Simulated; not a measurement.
# Ag6In2, a composed functional: a self-consistent calculation at fixed positions

Program: an electronic-structure code (development build), plane waves with its own PAW datasets. The cell is a known structure type with other elements put in, at an estimated volume. It was generated, and needn't be a real material.

## Input

Lengths are in Å, energies in eV and positions fractional. Keys for the starting density, mixing and convergence are left out.

```yaml
crystal:
  lattice:
    - [6.048194, 0.0, 0.0]
    - [0.0, 4.844433, 0.0]
    - [0.0, 0.0, 5.253963]
  atoms:
    - { symbol: Ag, position: [0.0, 0.25, 0.6631] }
    - { symbol: Ag, position: [0.5, 0.25, 0.6631] }
    - { symbol: Ag, position: [0.5, 0.75, 0.3369] }
    - { symbol: Ag, position: [0.0, 0.75, 0.3369] }
    - { symbol: Ag, position: [0.25, 0.75, 0.8277] }
    - { symbol: Ag, position: [0.75, 0.25, 0.1723] }
    - { symbol: In, position: [0.25, 0.25, 0.1687] }
    - { symbol: In, position: [0.75, 0.75, 0.8313] }
kpoints:
  mp_grid: { grid: [3, 4, 4], shift: [0.0, 0.5, 0.5] }
magnetization:
  spin_polarized: false
scf:
  occupations: { method: gaussian, width: 0.0209 }
  lower_state_search: "off"
hamiltonian:
  pseudopotentials: { kind: paw }
  xc: { exchange: { rpbe: 0.27, pbe: 0.73 }, correlation: pbe }
basis:
  ecutwfc: 420
```

## Result

- Free energy: -56756.9272 eV per cell, -7094.6159 eV per atom (its zero depends on the PAW datasets)
- Energy extrapolated to zero smearing: -56756.9264 eV per cell
- Valence electrons: 140
- k-points at the start of the run: 8
- Spin: not polarised

Electrons near each atom are the smooth valence density's integral over a sphere (radii in Å: Ag 1.40, In 1.40). The spheres may overlap, only waves up to 11 Å⁻¹ are summed, and the values aren't ionic charges.

| Atom | Electrons |
|---|---|
| Ag 1 | 18.03 |
| Ag 2 | 18.03 |
| Ag 3 | 18.03 |
| Ag 4 | 18.03 |
| Ag 5 | 18.03 |
| Ag 6 | 18.03 |
| In 7 | 11.43 |
| In 8 | 11.43 |

Long-wave Fourier components of the smooth valence density, as the integral over the cell of the density times exp(-iG·r), in electrons:

| h k l | d, Å | Re | Im |
|---|---|---|---|
| 0 0 1 | 5.254 | -8.39 | 0.00 |
| 1 0 1 | 3.966 | 10.1 | 0.00 |
| 1 0 -1 | 3.966 | -10.1 | 0.00 |
| 1 1 0 | 3.781 | 11.1 | 0.00 |
| 1 -1 0 | 3.781 | -11.1 | 0.00 |
| 0 1 1 | 3.562 | 8.23 | 0.00 |
| 0 1 -1 | 3.562 | -8.23 | 0.00 |
| 1 1 1 | 3.069 | 4.52 | 0.00 |
| 1 1 -1 | 3.069 | 4.52 | 0.00 |
| 1 -1 1 | 3.069 | -4.52 | 0.00 |
| 1 -1 -1 | 3.069 | -4.52 | 0.00 |
| 2 0 0 | 3.024 | 10.2 | 0.00 |
| 0 0 2 | 2.627 | -40.4 | 0.00 |
| 2 0 1 | 2.621 | -40.5 | 0.00 |

This state isn't known to be the ground state.
